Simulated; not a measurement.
# Ba4Hg4Zn2, PBE: a self-consistent calculation at fixed positions

Program: an electronic-structure code (development build), plane waves with its own PAW datasets. The cell is a known structure type with other elements put in, then strained and with its atoms displaced. It was generated, and needn't be a real material.

## Input

Lengths are in Å, energies in eV and positions fractional. Keys for the starting density, mixing and convergence are left out.

```yaml
crystal:
  lattice:
    - [-0.043072, -0.184625, 6.873812]
    - [6.894776, -3.496934, 3.488565]
    - [7.09722, 3.81012, -3.576032]
  atoms:
    - { symbol: Ba, position: [0.295622, 0.04287, 0.626008] }
    - { symbol: Ba, position: [0.632613, 0.97059, 0.2961] }
    - { symbol: Ba, position: [0.228411, 0.629281, 0.036519] }
    - { symbol: Ba, position: [0.792894, 0.371503, 0.930513] }
    - { symbol: Hg, position: [0.25504, 0.852896, 0.372866] }
    - { symbol: Hg, position: [0.712772, 0.169298, 0.604829] }
    - { symbol: Hg, position: [0.227575, 0.380844, 0.818] }
    - { symbol: Hg, position: [0.778991, 0.590112, 0.200596] }
    - { symbol: Zn, position: [0.197932, 0.522662, 0.456108] }
    - { symbol: Zn, position: [0.765646, 0.484329, 0.505176] }
kpoints:
  mp_grid: { grid: [4, 3, 3], shift: [0.0, 0.5, 0.0] }
magnetization:
  spin_polarized: false
scf:
  occupations: { method: gaussian, width: 0.0196 }
  lower_state_search: "off"
hamiltonian:
  pseudopotentials: { kind: paw }
  xc: pbe
basis:
  ecutwfc: 420
```

## Result

- Free energy: -85692.8819 eV per cell, -8569.2882 eV per atom (its zero depends on the PAW datasets)
- Energy extrapolated to zero smearing: -85692.8798 eV per cell
- Valence electrons: 144
- k-points at the start of the run: 19
- Spin: not polarised

Electrons near each atom are the smooth valence density's integral over a sphere (radii in Å: Ba 1.40, Hg 1.40, Zn 1.40). The spheres may overlap, only waves up to 11 Å⁻¹ are summed, and the values aren't ionic charges.

| Atom | Electrons |
|---|---|
| Ba 1 | 7.37 |
| Ba 2 | 7.37 |
| Ba 3 | 7.36 |
| Ba 4 | 7.36 |
| Hg 5 | 18.61 |
| Hg 6 | 18.59 |
| Hg 7 | 18.64 |
| Hg 8 | 18.73 |
| Zn 9 | 11.22 |
| Zn 10 | 11.23 |

Long-wave Fourier components of the smooth valence density, as its integral over the cell times exp(-iG·r), in electrons:

| h k l | d, Å | Re | Im |
|---|---|---|---|
| 0 1 1 | 6.990 | 26.9 | 0.93 |
| 0 0 1 | 6.454 | -28.6 | -5.66 |
| 0 1 0 | 6.227 | -26.1 | -4.05 |
| 1 0 -1 | 6.189 | -4.94 | -1.44 |
| 1 1 0 | 6.137 | -2.30 | -3.58 |
| 1 1 -1 | 5.076 | 6.43 | 1.46 |
| 1 0 0 | 4.813 | 1.85 | -1.57 |
| 1 0 -2 | 4.187 | -38.8 | -5.97 |
| 1 2 0 | 4.032 | 39.8 | 3.27 |
| 1 1 1 | 4.006 | -35.4 | 2.11 |
| 0 1 2 | 3.979 | -18.6 | -9.66 |
| 1 -1 -1 | 3.923 | 45.2 | 2.86 |
| 1 -1 -2 | 3.875 | -9.17 | 0.11 |
| 1 2 1 | 3.837 | -6.21 | 3.44 |

This state isn't known to be the ground state.
